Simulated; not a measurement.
# Na2Zn2Sn2, PBEsol: a self-consistent calculation at fixed positions

Program: an electronic-structure code (development build), plane waves with its own PAW datasets. The cell is a known structure type with other elements put in, at an estimated volume. It was generated, and needn't be a real material.

## Input

Lengths are in Å, energies in eV and positions fractional. Keys for the starting density, mixing and convergence are left out.

```yaml
crystal:
  lattice:
    - [4.620084, 0.0, 0.0]
    - [-2.310042, 4.001112, 0.0]
    - [0.0, 0.0, 7.570784]
  atoms:
    - { symbol: Na, position: [0.0, 0.0, 0.247] }
    - { symbol: Na, position: [0.0, 0.0, 0.747] }
    - { symbol: Zn, position: [0.3333, 0.6667, 0.0518] }
    - { symbol: Zn, position: [0.6666, 0.3333, 0.5518] }
    - { symbol: Sn, position: [0.3333, 0.6667, 0.467] }
    - { symbol: Sn, position: [0.6666, 0.3333, 0.967] }
kpoints:
  mp_grid: { grid: [5, 5, 3], shift: [0.0, 0.0, 0.0] }
magnetization:
  spin_polarized: false
scf:
  occupations: { method: fermi_dirac, width: 0.0666 }
  lower_state_search: "off"
hamiltonian:
  pseudopotentials: { kind: paw }
  xc: pbesol
basis:
  ecutwfc: 420
```

## Result

- Free energy: -21413.5170 eV per cell, -3568.9195 eV per atom (its zero depends on the PAW datasets)
- Energy extrapolated to zero smearing: -21413.4887 eV per cell
- Valence electrons: 70
- k-points at the start of the run: 24
- Spin: not polarised

Electrons near each atom are the smooth valence density's integral over a sphere (radii in Å: Na 1.40, Zn 1.40, Sn 1.40). The spheres may overlap, only waves up to 11 Å⁻¹ are summed, and the values aren't ionic charges.

| Atom | Electrons |
|---|---|
| Na 1 | 8.33 |
| Na 2 | 8.33 |
| Zn 3 | 11.15 |
| Zn 4 | 11.15 |
| Sn 5 | 12.25 |
| Sn 6 | 12.25 |

Long-wave Fourier components of the smooth valence density, as its integral over the cell times exp(-iG·r), in electrons:

| h k l | d, Å | Re | Im |
|---|---|---|---|
| 0 1 0 | 4.001 | -4.99 | 0.00 |
| 1 0 0 | 4.001 | -5.00 | -0.01 |
| 1 -1 0 | 4.001 | -5.00 | -0.01 |
| 0 0 2 | 3.785 | 18.3 | -4.16 |
| 0 1 1 | 3.538 | 8.38 | -0.68 |
| 0 1 -1 | 3.538 | -8.38 | -0.68 |
| 1 0 1 | 3.538 | -8.37 | 0.68 |
| 1 0 -1 | 3.538 | 8.37 | 0.69 |
| 1 -1 1 | 3.538 | 8.37 | -0.68 |
| 1 -1 -1 | 3.538 | -8.37 | -0.69 |
| 0 1 2 | 2.750 | -26.0 | 1.32 |
| 0 1 -2 | 2.750 | -26.0 | -1.32 |
| 1 0 2 | 2.750 | -26.0 | 1.32 |
| 1 0 -2 | 2.750 | -26.0 | -1.33 |

This state isn't known to be the ground state.
